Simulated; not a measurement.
# Zr8P8, RPBE: a self-consistent calculation at fixed positions

Program: an electronic-structure code (development build), plane waves with its own PAW datasets. The cell is a slab in vacuum. It was generated, and needn't be a real material.

## Input

Lengths are in Å, energies in eV and positions fractional. Keys for the starting density, mixing and convergence are left out.

```yaml
crystal:
  lattice:
    - [5.178378, 0.0, 0.0]
    - [-0.525732, -10.624362, 0.0]
    - [0.0, 0.0, 20.26270857]
  atoms:
    - { symbol: Zr, position: [0.401692, 0.854927, 0.55277827] }
    - { symbol: Zr, position: [0.902906, 0.896539, 0.44529042] }
    - { symbol: Zr, position: [0.622012, 0.403439, 0.44402193] }
    - { symbol: Zr, position: [0.136764, 0.349853, 0.55622245] }
    - { symbol: Zr, position: [0.676714, 0.158072, 0.55464101] }
    - { symbol: Zr, position: [0.17786, 0.606077, 0.44383293] }
    - { symbol: Zr, position: [0.347116, 0.097157, 0.44072367] }
    - { symbol: Zr, position: [0.871955, 0.653976, 0.5554858] }
    - { symbol: P, position: [0.929408, 0.910933, 0.58051018] }
    - { symbol: P, position: [0.405059, 0.837958, 0.41948982] }
    - { symbol: P, position: [0.110072, 0.335892, 0.42042779] }
    - { symbol: P, position: [0.632354, 0.407011, 0.5773851] }
    - { symbol: P, position: [0.183177, 0.086812, 0.57579575] }
    - { symbol: P, position: [0.654329, 0.663228, 0.42189671] }
    - { symbol: P, position: [0.857814, 0.164865, 0.42437392] }
    - { symbol: P, position: [0.378058, 0.588099, 0.57275593] }
kpoints:
  mp_grid: { grid: [4, 2, 1], shift: [0.0, 0.0, 0.0] }
magnetization:
  spin_polarized: false
scf:
  occupations: { method: fermi_dirac }
  lower_state_search: "off"
hamiltonian:
  pseudopotentials: { kind: paw }
  xc: rpbe
efield:
  axis: 3
  dipole_correction: true
basis:
  ecutwfc: 420
```

## Result

- Free energy: -39606.8511 eV per cell, -2475.4282 eV per atom (its zero depends on the PAW datasets)
- Energy extrapolated to zero smearing: -39606.6779 eV per cell
- Valence electrons: 136
- k-points at the start of the run: 6
- Spin: not polarised

Electrons near each atom are the smooth valence density's integral over a sphere (radii in Å: Zr 1.40, P 1.39). The spheres may overlap, only waves up to 11 Å⁻¹ are summed, and the values aren't ionic charges.

| Atom | Electrons |
|---|---|
| Zr 1 | 10.00 |
| Zr 2 | 10.00 |
| Zr 3 | 9.97 |
| Zr 4 | 10.00 |
| Zr 5 | 10.05 |
| Zr 6 | 10.10 |
| Zr 7 | 10.04 |
| Zr 8 | 10.05 |
| P 9 | 4.71 |
| P 10 | 4.71 |
| P 11 | 4.73 |
| P 12 | 4.68 |
| P 13 | 4.68 |
| P 14 | 4.66 |
| P 15 | 4.72 |
| P 16 | 4.61 |

Long-wave Fourier components of the smooth valence density, as its integral over the cell times exp(-iG·r), in electrons:

| h k l | d, Å | Re | Im |
|---|---|---|---|
| 0 0 1 | 20.263 | -123 | -0.69 |
| 0 1 0 | 10.624 | 0.21 | 0.44 |
| 0 0 2 | 10.131 | 88.8 | 0.99 |
| 0 1 1 | 9.409 | 0.33 | -0.57 |
| 0 1 -1 | 9.409 | -0.64 | -0.38 |
| 0 1 2 | 7.332 | -0.82 | 0.77 |
| 0 1 -2 | 7.332 | 0.85 | 0.36 |
| 0 0 3 | 6.754 | -44.6 | -0.74 |
| 0 1 3 | 5.700 | 1.09 | -1.01 |
| 0 1 -3 | 5.700 | -0.89 | -0.40 |
| 0 2 0 | 5.312 | -1.65 | 0.68 |
| 1 0 0 | 5.172 | 0.14 | -1.72 |
| 0 2 1 | 5.138 | 0.97 | -2.40 |
| 0 2 -1 | 5.138 | 2.04 | 1.23 |

This state isn't known to be the ground state.
